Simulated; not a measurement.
# Mg4Li4N4, PBE: a self-consistent calculation at fixed positions

Program: an electronic-structure code (development build), plane waves with its own PAW datasets. The cell is strained, with displaced atoms. It was generated, and needn't be a real material.

## Input

Lengths are in Å, energies in eV and positions fractional. Keys for the starting density, mixing and convergence are left out.

```yaml
crystal:
  lattice:
    - [7.286012, 0.36685, -0.05818]
    - [0.179715, 3.712602, 0.021537]
    - [-0.040752, 0.030795, 4.836961]
  atoms:
    - { symbol: Mg, position: [0.144251, 0.236851, 0.961589] }
    - { symbol: Mg, position: [0.3782, 0.729846, 0.53654] }
    - { symbol: Mg, position: [0.631742, 0.208978, 0.499914] }
    - { symbol: Mg, position: [0.882248, 0.754654, 0.956076] }
    - { symbol: Li, position: [0.08545, 0.245192, 0.510023] }
    - { symbol: Li, position: [0.418979, 0.719404, 0.058728] }
    - { symbol: Li, position: [0.616765, 0.245369, 0.002032] }
    - { symbol: Li, position: [0.898435, 0.775986, 0.475062] }
    - { symbol: "N", position: [0.357302, 0.286687, 0.24331] }
    - { symbol: "N", position: [0.107707, 0.722755, 0.754163] }
    - { symbol: "N", position: [0.923351, 0.27388, 0.257864] }
    - { symbol: "N", position: [0.617786, 0.778178, 0.729207] }
kpoints:
  mp_grid: { grid: [3, 5, 4], shift: [0.5, 0.5, 0.5] }
magnetization:
  spin_polarized: false
scf:
  occupations: { method: fermi_dirac }
  lower_state_search: "off"
hamiltonian:
  pseudopotentials: { kind: paw }
  xc: pbe
basis:
  ecutwfc: 420
```

## Result

- Free energy: -10054.3114 eV per cell, -837.8593 eV per atom (its zero depends on the PAW datasets)
- Energy extrapolated to zero smearing: -10054.3114 eV per cell
- Valence electrons: 72
- k-points at the start of the run: 30
- Spin: not polarised

Electrons near each atom are the smooth valence density's integral over a sphere (radii in Å: Mg 1.40, Li 1.40, N 1.02). The spheres may overlap, only waves up to 11 Å⁻¹ are summed, and the values aren't ionic charges.

| Atom | Electrons |
|---|---|
| Mg 1 | 9.62 |
| Mg 2 | 9.47 |
| Mg 3 | 9.45 |
| Mg 4 | 9.58 |
| Li 5 | 4.05 |
| Li 6 | 3.39 |
| Li 7 | 3.11 |
| Li 8 | 3.47 |
| N 9 | 4.77 |
| N 10 | 4.90 |
| N 11 | 4.77 |
| N 12 | 4.86 |

Long-wave Fourier components of the smooth valence density, as the integral over the cell of the density times exp(-iG·r), in electrons:

| h k l | d, Å | Re | Im |
|---|---|---|---|
| 1 0 0 | 7.259 | 1.29 | -1.28 |
| 0 0 1 | 4.836 | -0.99 | 5.01 |
| 1 0 -1 | 4.057 | 14.9 | -2.95 |
| 1 0 1 | 3.993 | 14.2 | -0.68 |
| 0 1 0 | 3.699 | 0.36 | 0.24 |
| 2 0 0 | 3.630 | 4.21 | -0.68 |
| 1 1 0 | 3.436 | -2.19 | 2.70 |
| 1 -1 0 | 3.171 | 1.17 | 4.02 |
| 0 1 1 | 2.957 | -15.6 | 0.95 |
| 2 0 -1 | 2.927 | -13.4 | 0.81 |
| 0 1 -1 | 2.919 | 13.6 | -1.92 |
| 2 0 1 | 2.879 | 10.8 | -0.52 |
| 1 1 1 | 2.806 | -14.9 | -2.06 |
| 1 1 -1 | 2.795 | -13.0 | 1.28 |

This state isn't known to be the ground state.
